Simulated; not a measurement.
# Ba4Bi4MgZn, a composed functional: a self-consistent calculation at fixed positions

Program: an electronic-structure code (development build), plane waves with its own PAW datasets. The cell is a crystal's, with a point defect. It was generated, and needn't be a real material.

## Input

Lengths are in Å, energies in eV and positions fractional. Keys for the starting density, mixing and convergence are left out.

```yaml
crystal:
  lattice:
    - [0.022559, -0.069241, 7.358968]
    - [7.412583, -3.730294, 3.737831]
    - [7.338946, 3.629788, -3.692244]
  atoms:
    - { symbol: Ba, position: [0.279152, 0.085304, 0.65613] }
    - { symbol: Ba, position: [0.711205, 0.910191, 0.348937] }
    - { symbol: Ba, position: [0.207204, 0.662727, 0.074505] }
    - { symbol: Ba, position: [0.768056, 0.367991, 0.918047] }
    - { symbol: Bi, position: [0.297388, 0.805022, 0.40562] }
    - { symbol: Bi, position: [0.684222, 0.180119, 0.568262] }
    - { symbol: Bi, position: [0.21765, 0.387772, 0.83715] }
    - { symbol: Bi, position: [0.792458, 0.592759, 0.168037] }
    - { symbol: Mg, position: [0.249603, 0.504059, 0.48719] }
    - { symbol: Zn, position: [0.785214, 0.484693, 0.528187] }
kpoints:
  mp_grid: { grid: [4, 3, 3], shift: [0.0, 0.0, 0.5] }
magnetization:
  spin_polarized: false
scf:
  occupations: { method: fermi_dirac }
  lower_state_search: "off"
hamiltonian:
  pseudopotentials: { kind: paw }
  xc: { exchange: { b88: 0.89, rpbe: 0.11 }, correlation: pbesol }
basis:
  ecutwfc: 420
```

## Result

- Free energy: -79017.4620 eV per cell, -7901.7462 eV per atom (its zero depends on the PAW datasets)
- Energy extrapolated to zero smearing: -79017.4526 eV per cell
- Valence electrons: 122
- k-points at the start of the run: 19
- Spin: not polarised

Electrons near each atom are the smooth valence density's integral over a sphere (radii in Å: Ba 1.40, Bi 1.40, Mg 1.40, Zn 1.40). The spheres may overlap, only waves up to 11 Å⁻¹ are summed, and the values aren't ionic charges.

| Atom | Electrons |
|---|---|
| Ba 1 | 7.36 |
| Ba 2 | 7.35 |
| Ba 3 | 7.35 |
| Ba 4 | 7.35 |
| Bi 5 | 13.00 |
| Bi 6 | 12.97 |
| Bi 7 | 13.00 |
| Bi 8 | 12.99 |
| Mg 9 | 9.01 |
| Zn 10 | 11.14 |

Long-wave Fourier components of the smooth valence density, as its integral over the cell times exp(-iG·r), in electrons:

| h k l | d, Å | Re | Im |
|---|---|---|---|
| 0 1 1 | 7.375 | 23.2 | 0.40 |
| 1 1 0 | 6.600 | -2.54 | -1.11 |
| 0 1 0 | 6.571 | -27.0 | -0.56 |
| 1 0 -1 | 6.569 | 0.53 | -2.12 |
| 0 0 1 | 6.500 | -24.5 | -0.42 |
| 1 1 -1 | 5.229 | -4.46 | 1.59 |
| 1 0 0 | 5.130 | -0.72 | 1.06 |
| 1 2 0 | 4.294 | 19.1 | 7.36 |
| 1 0 -2 | 4.237 | -23.2 | 4.98 |
| 1 -1 -1 | 4.222 | 19.8 | -3.30 |
| 1 1 1 | 4.200 | -16.1 | -2.41 |
| 0 2 1 | 4.102 | -14.2 | 2.94 |
| 1 2 1 | 4.099 | -3.57 | -2.34 |
| 1 -1 -2 | 4.077 | 1.69 | -1.51 |

This state isn't known to be the ground state.
